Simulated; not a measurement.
# Se4Ga4, ωPBEh: a self-consistent calculation at fixed positions

Program: an electronic-structure code (development build), plane waves with its own PAW datasets. The cell matches entry 2105478 of the Crystallography Open Database, at 0.990 times its volume per atom.

## Input

Lengths are in Å, energies in eV and positions fractional. Keys for the starting density, mixing and convergence are left out.

```yaml
crystal:
  lattice:
    - [1.864905, 3.230107, 0.0]
    - [-1.864905, 3.230107, 0.0]
    - [0.0, 0.0, 15.862901]
  atoms:
    - { symbol: Se, position: [0.6667, 0.6666, 0.15] }
    - { symbol: Se, position: [0.6666, 0.6667, 0.85] }
    - { symbol: Ga, position: [0.3333, 0.3334, 0.425] }
    - { symbol: Ga, position: [0.3334, 0.3333, 0.575] }
    - { symbol: Ga, position: [0.0, 0.0, 0.075] }
    - { symbol: Ga, position: [0.0, 0.0, 0.925] }
    - { symbol: Se, position: [0.0, 0.0, 0.35] }
    - { symbol: Se, position: [0.0, 0.0, 0.65] }
kpoints:
  mp_grid: { grid: [3, 3, 1], shift: [0, 0, 0] }
magnetization:
  spin_polarized: false
scf:
  occupations: { method: methfessel_paxton, width: 0.0216 }
hamiltonian:
  pseudopotentials: { kind: paw }
  xc: wpbeh
basis:
  ecutwfc: 420
```

## Result

The hybrid ran on the mesh above. Its free energy and density were then corrected to a 6×6×2 mesh, by adding the change that a PBE run showed between the two meshes.

- Free energy: -37020.1651 eV per cell, -4627.5206 eV per atom (its zero depends on the PAW datasets)
- Valence electrons: 116
- k-points at the start of the run: 4
- Spin: not polarised

Electrons near each atom are the smooth valence density's integral over a sphere (radii in Å: Se 1.40, Ga 1.40). The spheres may overlap, only waves up to 11 Å⁻¹ are summed, and the values aren't ionic charges.

| Atom | Electrons |
|---|---|
| Se 1 | 15.13 |
| Se 2 | 15.13 |
| Ga 3 | 12.16 |
| Ga 4 | 12.16 |
| Ga 5 | 12.16 |
| Ga 6 | 12.16 |
| Se 7 | 15.12 |
| Se 8 | 15.12 |

Long-wave Fourier components of the smooth valence density, as its integral over the cell times exp(-iG·r), in electrons:

| h k l | d, Å | Re | Im |
|---|---|---|---|
| 0 0 2 | 7.931 | 9.94 | 0.00 |
| 0 0 4 | 3.966 | -53.4 | 0.00 |
| 0 1 0 | 3.230 | 20.9 | 3.46 |
| 1 0 0 | 3.230 | 20.9 | 3.46 |
| 1 1 0 | 3.230 | 20.9 | -3.46 |
| 0 1 1 | 3.165 | 5.04 | 26.0 |
| 0 1 -1 | 3.165 | 5.05 | 26.0 |
| 1 0 1 | 3.165 | 5.05 | 26.0 |
| 1 0 -1 | 3.165 | 5.04 | 26.0 |
| 1 1 1 | 3.165 | 5.05 | -26.0 |
| 1 1 -1 | 3.165 | 5.05 | -26.0 |
| 0 1 2 | 2.991 | 2.03 | -15.1 |
| 0 1 -2 | 2.991 | 2.04 | -15.1 |
| 1 0 2 | 2.991 | 2.04 | -15.1 |

This state isn't known to be the ground state.
